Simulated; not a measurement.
# CsYbBi2O4, r2SCAN: a self-consistent calculation at fixed positions

Program: an electronic-structure code (development build), plane waves with its own PAW datasets. The cell is a known structure type with other elements put in, then strained and with its atoms displaced. It was generated, and needn't be a real material.

## Input

Lengths are in Å, energies in eV and positions fractional. Keys for the starting density, mixing and convergence are left out.

```yaml
crystal:
  lattice:
    - [4.014545, 0.054569, 0.171768]
    - [0.054569, 4.054416, -0.044459]
    - [0.423236, -0.109548, 9.054752]
  atoms:
    - { symbol: Cs, position: [0.003584, 0.002786, 0.479011] }
    - { symbol: Yb, position: [0.984322, 0.002966, 0.004472] }
    - { symbol: Bi, position: [0.518729, 0.477475, 0.749953] }
    - { symbol: Bi, position: [0.495849, 0.492563, 0.250256] }
    - { symbol: O, position: [0.498228, 0.021933, 0.86406] }
    - { symbol: O, position: [0.025646, 0.499003, 0.849265] }
    - { symbol: O, position: [0.482968, 0.016733, 0.136993] }
    - { symbol: O, position: [0.040689, 0.500612, 0.138463] }
kpoints:
  mp_grid: { grid: [5, 5, 2], shift: [0.5, 0.5, 0.5] }
magnetization:
  spin_polarized: false
scf:
  occupations: { method: fermi_dirac }
  lower_state_search: standard
hamiltonian:
  pseudopotentials: { kind: paw }
  xc: r2scan
basis:
  ecutwfc: 500
```

## Result

- Free energy: -46589.6035 eV per cell, -5823.7004 eV per atom (its zero depends on the PAW datasets)
- Energy extrapolated to zero smearing: -46589.4628 eV per cell
- Valence electrons: 87
- k-points at the start of the run: 25
- Spin: not polarised

Electrons near each atom are the smooth valence density's integral over a sphere (radii in Å: Cs 1.40, Yb 1.40, Bi 1.40, O 0.95). The spheres may overlap, only waves up to 11 Å⁻¹ are summed, and the values aren't ionic charges.

| Atom | Electrons |
|---|---|
| Cs 1 | 6.74 |
| Yb 2 | 22.10 |
| Bi 3 | 12.89 |
| Bi 4 | 12.89 |
| O 5 | 5.69 |
| O 6 | 5.70 |
| O 7 | 5.70 |
| O 8 | 5.69 |

Long-wave Fourier components of the smooth valence density, as its integral over the cell times exp(-iG·r), in electrons:

| h k l | d, Å | Re | Im |
|---|---|---|---|
| 0 0 1 | 9.026 | 29.9 | -1.40 |
| 0 0 2 | 4.513 | -1.00 | 0.13 |
| 0 1 0 | 4.052 | 3.39 | -3.61 |
| 1 0 0 | 4.001 | 3.11 | -0.08 |
| 1 0 1 | 3.786 | 11.7 | -0.48 |
| 0 1 -1 | 3.732 | 13.7 | 0.21 |
| 0 1 1 | 3.663 | 15.7 | -2.28 |
| 1 0 -1 | 3.542 | 15.7 | 0.83 |
| 1 0 2 | 3.137 | 34.6 | 1.07 |
| 0 1 -2 | 3.053 | 36.2 | 1.20 |
| 0 0 3 | 3.009 | -2.03 | -3.43 |
| 0 1 2 | 2.979 | 35.7 | 1.17 |
| 1 1 0 | 2.889 | 16.4 | 4.26 |
| 1 0 -2 | 2.869 | 33.2 | 1.58 |

This state isn't known to be the ground state.
